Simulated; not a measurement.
# NiFe, PBE: a self-consistent calculation at fixed positions

Program: an electronic-structure code (development build), plane waves with its own PAW datasets. The cell is a known structure type with other elements put in, at an estimated volume. It was generated, and needn't be a real material.

## Input

Lengths are in Å, energies in eV and positions fractional. Keys for the starting density, mixing and convergence are left out.

```yaml
crystal:
  lattice:
    - [2.53547755, 0.0, 0.0]
    - [0.0, 2.53547755, 0.0]
    - [0.0, 0.0, 3.58570674]
  atoms:
    - { symbol: Ni, position: [0.0, 0.0, 0.0], spin: 1.64, spin_axis: [-0.61471, 0.08151, 0.78453] }
    - { symbol: Fe, position: [0.5, 0.5, 0.5], spin: 3.27, spin_axis: [-0.16089, -0.70562, -0.69008] }
kpoints:
  mp_grid: { grid: [7, 7, 5], shift: [0.0, 0.0, 0.0] }
magnetization:
  noncollinear: true
  spin_orbit: false
scf:
  occupations: { method: gaussian, width: 0.0974 }
hamiltonian:
  pseudopotentials: { kind: paw }
  xc: pbe
basis:
  ecutwfc: 420
```

## Result

The moments were held by a constraint that the input above leaves out: spin_locking {"lock_directions": true}.

- Free energy: -10320.1526 eV per cell, -5160.0763 eV per atom (its zero depends on the PAW datasets)
- Energy extrapolated to zero smearing: -10320.1481 eV per cell
- Valence electrons: 34
- k-points at the start of the run: 30
- Spin: spinor wavefunctions
- Total spin moment of the cell: about (-0.4, -1.9, -1.8) μB

Electrons near each atom are the smooth valence density's integral over a sphere (radii in Å: Ni 1.38, Fe 1.40). The spheres may overlap, only waves up to 11 Å⁻¹ are summed, and the values aren't ionic charges. The spin moments are the program's own, under a smooth weight round each atom that overlaps its neighbours', so an atom can show some of a neighbour's spin and they needn't add up to the total.

| Atom | Electrons | Spin moment (x, y, z), μB |
|---|---|---|
| Ni 1 | 17.92 | -0.01, -0.04, -0.03 |
| Fe 2 | 15.84 | -0.41, -1.81, -1.77 |

Long-wave Fourier components of the smooth valence density, as its integral over the cell times exp(-iG·r), in electrons:

| h k l | d, Å | Re | Im |
|---|---|---|---|
| 0 0 1 | 3.586 | 2.18 | 0.00 |
| 0 1 0 | 2.535 | 2.20 | 0.00 |
| 1 0 0 | 2.535 | 2.20 | 0.00 |
| 0 1 1 | 2.070 | 19.4 | 0.00 |
| 0 1 -1 | 2.070 | 19.4 | 0.00 |
| 1 0 1 | 2.070 | 19.4 | 0.00 |
| 1 0 -1 | 2.070 | 19.4 | 0.00 |
| 0 0 2 | 1.793 | 17.0 | 0.00 |
| 1 1 0 | 1.793 | 16.9 | 0.00 |
| 1 -1 0 | 1.793 | 16.9 | 0.00 |
| 1 1 1 | 1.604 | 1.94 | 0.00 |
| 1 1 -1 | 1.604 | 1.94 | 0.00 |
| 1 -1 1 | 1.604 | 1.94 | 0.00 |
| 1 -1 -1 | 1.604 | 1.94 | 0.00 |
